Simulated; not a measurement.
# Hg2Li6, r2SCAN: a self-consistent calculation at fixed positions

Program: an electronic-structure code (development build), plane waves with its own PAW datasets. The cell is a known structure type with other elements put in, at an estimated volume. It was generated, and needn't be a real material.

## Input

Lengths are in Å, energies in eV and positions fractional. Keys for the starting density, mixing and convergence are left out.

```yaml
crystal:
  lattice:
    - [4.658052, 0.0, 0.0]
    - [-2.329026, 4.033996, 0.0]
    - [0.0, 0.0, 8.23309]
  atoms:
    - { symbol: Hg, position: [0.3333, 0.6667, 0.25] }
    - { symbol: Hg, position: [0.6666, 0.3333, 0.75] }
    - { symbol: Li, position: [0.0, 0.0, 0.25] }
    - { symbol: Li, position: [0.0, 0.0, 0.75] }
    - { symbol: Li, position: [0.3333, 0.6667, 0.583] }
    - { symbol: Li, position: [0.6666, 0.3333, 0.083] }
    - { symbol: Li, position: [0.3333, 0.6667, 0.917] }
    - { symbol: Li, position: [0.6667, 0.3334, 0.417] }
kpoints:
  mp_grid: { grid: [5, 5, 3], shift: [0.0, 0.0, 0.5] }
magnetization:
  spin_polarized: false
scf:
  occupations: { method: fermi_dirac, width: 0.0264 }
  lower_state_search: "off"
hamiltonian:
  pseudopotentials: { kind: paw }
  xc: r2scan
basis:
  ecutwfc: 500
```

## Result

- Free energy: -28888.1803 eV per cell, -3611.0225 eV per atom (its zero depends on the PAW datasets)
- Energy extrapolated to zero smearing: -28888.1688 eV per cell
- Valence electrons: 58
- k-points at the start of the run: 38
- Spin: not polarised

Electrons near each atom are the smooth valence density's integral over a sphere (radii in Å: Hg 1.40, Li 1.40). The spheres may overlap, only waves up to 11 Å⁻¹ are summed, and the values aren't ionic charges.

| Atom | Electrons |
|---|---|
| Hg 1 | 18.65 |
| Hg 2 | 18.65 |
| Li 3 | 2.67 |
| Li 4 | 2.67 |
| Li 5 | 2.59 |
| Li 6 | 2.59 |
| Li 7 | 2.59 |
| Li 8 | 2.59 |

Long-wave Fourier components of the smooth valence density, as the integral over the cell of the density times exp(-iG·r), in electrons:

| h k l | d, Å | Re | Im |
|---|---|---|---|
| 0 0 2 | 4.117 | -30.8 | 0.00 |
| 0 1 0 | 4.034 | -15.2 | 0.00 |
| 1 0 0 | 4.034 | -15.2 | -0.01 |
| 1 -1 0 | 4.034 | -15.2 | -0.01 |
| 0 1 1 | 3.623 | 21.3 | 0.00 |
| 0 1 -1 | 3.623 | -21.3 | 0.00 |
| 1 0 1 | 3.623 | -21.3 | -0.01 |
| 1 0 -1 | 3.623 | 21.3 | 0.01 |
| 1 -1 1 | 3.623 | 21.3 | 0.01 |
| 1 -1 -1 | 3.623 | -21.3 | -0.01 |
| 0 1 2 | 2.881 | 6.72 | 0.00 |
| 0 1 -2 | 2.881 | 6.73 | 0.00 |
| 1 0 2 | 2.881 | 6.73 | 0.00 |
| 1 0 -2 | 2.881 | 6.73 | 0.00 |

This state isn't known to be the ground state.
